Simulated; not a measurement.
# Sr3Ga3H3Si3, PBE: a self-consistent calculation at fixed positions

Program: an electronic-structure code (development build), plane waves with its own PAW datasets. The cell is a slab in vacuum. It was generated, and needn't be a real material.

## Input

Lengths are in Å, energies in eV and positions fractional. Keys for the starting density, mixing and convergence are left out.

```yaml
crystal:
  lattice:
    - [4.039825, 0.0, 0.0]
    - [2.14977, -3.741266, 0.0]
    - [0.0, 0.0, 22.363823]
  atoms:
    - { symbol: Sr, position: [0.963525, 0.073549, 0.169736] }
    - { symbol: Sr, position: [0.955255, 0.201362, 0.385098] }
    - { symbol: Sr, position: [0.014263, 0.259384, 0.605769] }
    - { symbol: Ga, position: [0.620707, 0.745584, 0.063167] }
    - { symbol: Ga, position: [0.740127, 0.7929, 0.282666] }
    - { symbol: Ga, position: [0.68067, 0.883877, 0.501137] }
    - { symbol: H, position: [0.653056, 0.728784, 0.153428] }
    - { symbol: H, position: [0.692179, 0.805422, 0.368777] }
    - { symbol: H, position: [0.556168, 0.049868, 0.580186] }
    - { symbol: Si, position: [0.352446, 0.385862, 0.050769] }
    - { symbol: Si, position: [0.316778, 0.386285, 0.26443] }
    - { symbol: Si, position: [0.29362, 0.519819, 0.48503] }
kpoints:
  mp_grid: { grid: [5, 5, 1], shift: [0.5, 0.0, 0.0] }
magnetization:
  spin_polarized: false
scf:
  occupations: { method: fermi_dirac }
  lower_state_search: "off"
hamiltonian:
  pseudopotentials: { kind: paw }
  xc: pbe
basis:
  ecutwfc: 420
```

## Result

- Free energy: -23937.0768 eV per cell, -1994.7564 eV per atom (its zero depends on the PAW datasets)
- Energy extrapolated to zero smearing: -23936.9934 eV per cell
- Valence electrons: 84
- k-points at the start of the run: 13
- Spin: not polarised

Electrons near each atom are the smooth valence density's integral over a sphere (radii in Å: Sr 1.40, Ga 1.40, H 0.66, Si 1.40). The spheres may overlap, only waves up to 11 Å⁻¹ are summed, and the values aren't ionic charges.

| Atom | Electrons |
|---|---|
| Sr 1 | 8.10 |
| Sr 2 | 8.09 |
| Sr 3 | 8.07 |
| Ga 4 | 12.15 |
| Ga 5 | 12.33 |
| Ga 6 | 12.27 |
| H 7 | 0.63 |
| H 8 | 0.65 |
| H 9 | 0.69 |
| Si 10 | 3.22 |
| Si 11 | 3.52 |
| Si 12 | 3.43 |

Long-wave Fourier components of the smooth valence density, as the integral over the cell of the density times exp(-iG·r), in electrons:

| h k l | d, Å | Re | Im |
|---|---|---|---|
| 0 0 1 | 22.364 | -15.4 | -33.1 |
| 0 0 2 | 11.182 | 11.4 | -13.3 |
| 0 0 3 | 7.455 | -1.62 | -0.16 |
| 0 0 4 | 5.591 | 5.85 | -18.0 |
| 0 0 5 | 4.473 | -9.68 | -10.9 |
| 0 1 0 | 3.741 | 12.9 | 12.0 |
| 0 0 6 | 3.727 | -1.50 | 0.10 |
| 0 1 1 | 3.690 | 3.67 | 0.84 |
| 0 1 -1 | 3.690 | -17.9 | 12.8 |
| 1 1 0 | 3.606 | -19.8 | -8.01 |
| 1 1 1 | 3.560 | 5.80 | 1.06 |
| 1 1 -1 | 3.560 | 6.17 | -10.8 |
| 0 1 2 | 3.548 | 1.79 | 2.87 |
| 0 1 -2 | 3.548 | 0.88 | 5.28 |

This state isn't known to be the ground state.
